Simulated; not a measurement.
# Ga4Sr, r2SCANh: a self-consistent calculation at fixed positions

Program: an electronic-structure code (development build), plane waves with its own PAW datasets. The cell is a known structure type with other elements put in, then strained and with its atoms displaced. It was generated, and needn't be a real material.

## Input

Lengths are in Å, energies in eV and positions fractional. Keys for the starting density, mixing and convergence are left out.

```yaml
crystal:
  lattice:
    - [-0.007957, 4.568013, -0.155829]
    - [4.385708, -0.007957, -0.057582]
    - [2.257127, 2.464733, -5.506994]
  atoms:
    - { symbol: Ga, position: [0.715772, 0.278664, 0.493884] }
    - { symbol: Ga, position: [0.246513, 0.797719, 0.47748] }
    - { symbol: Ga, position: [0.361304, 0.384662, 0.258264] }
    - { symbol: Ga, position: [0.636316, 0.612979, 0.774971] }
    - { symbol: Sr, position: [0.009321, 0.032145, 0.991962] }
kpoints:
  mp_grid: { grid: [3, 3, 2], shift: [0, 0, 0] }
magnetization:
  spin_polarized: false
scf:
  occupations: { method: fermi_dirac }
hamiltonian:
  pseudopotentials: { kind: paw }
  xc: r2scanh
basis:
  ecutwfc: 500
```

## Result

The hybrid ran on the mesh above. Its free energy and density were then corrected to a 5×5×4 mesh, by adding the change that an r2SCAN run showed between the two meshes.

- Free energy: -18716.2648 eV per cell, -3743.2530 eV per atom (its zero depends on the PAW datasets)
- Valence electrons: 62
- k-points at the start of the run: 10
- Spin: not polarised

Electrons near each atom are the smooth valence density's integral over a sphere (radii in Å: Ga 1.40, Sr 1.40). The spheres may overlap, only waves up to 11 Å⁻¹ are summed, and the values aren't ionic charges.

| Atom | Electrons |
|---|---|
| Ga 1 | 12.03 |
| Ga 2 | 12.11 |
| Ga 3 | 12.21 |
| Ga 4 | 12.05 |
| Sr 5 | 7.98 |

Long-wave Fourier components of the smooth valence density, as the integral over the cell of the density times exp(-iG·r), in electrons:

| h k l | d, Å | Re | Im |
|---|---|---|---|
| 0 0 1 | 5.389 | -14.1 | -1.78 |
| 1 0 1 | 4.306 | -9.56 | 1.78 |
| 1 0 0 | 4.100 | -9.51 | -0.71 |
| 0 1 1 | 4.099 | -8.64 | 0.51 |
| 0 1 0 | 4.025 | -8.58 | -1.64 |
| 1 -1 0 | 3.168 | 5.75 | -5.92 |
| 1 1 1 | 3.153 | 4.65 | -2.09 |
| 1 0 2 | 2.921 | 14.5 | -1.79 |
| 0 1 2 | 2.815 | 15.2 | -2.75 |
| 1 1 2 | 2.803 | 23.7 | -0.06 |
| 1 -1 1 | 2.766 | 23.2 | 7.96 |
| 0 1 -1 | 2.744 | 12.8 | 0.79 |
| 1 0 -1 | 2.733 | 19.0 | 1.01 |
| 1 -1 -1 | 2.698 | 18.8 | 4.74 |

This state isn't known to be the ground state.
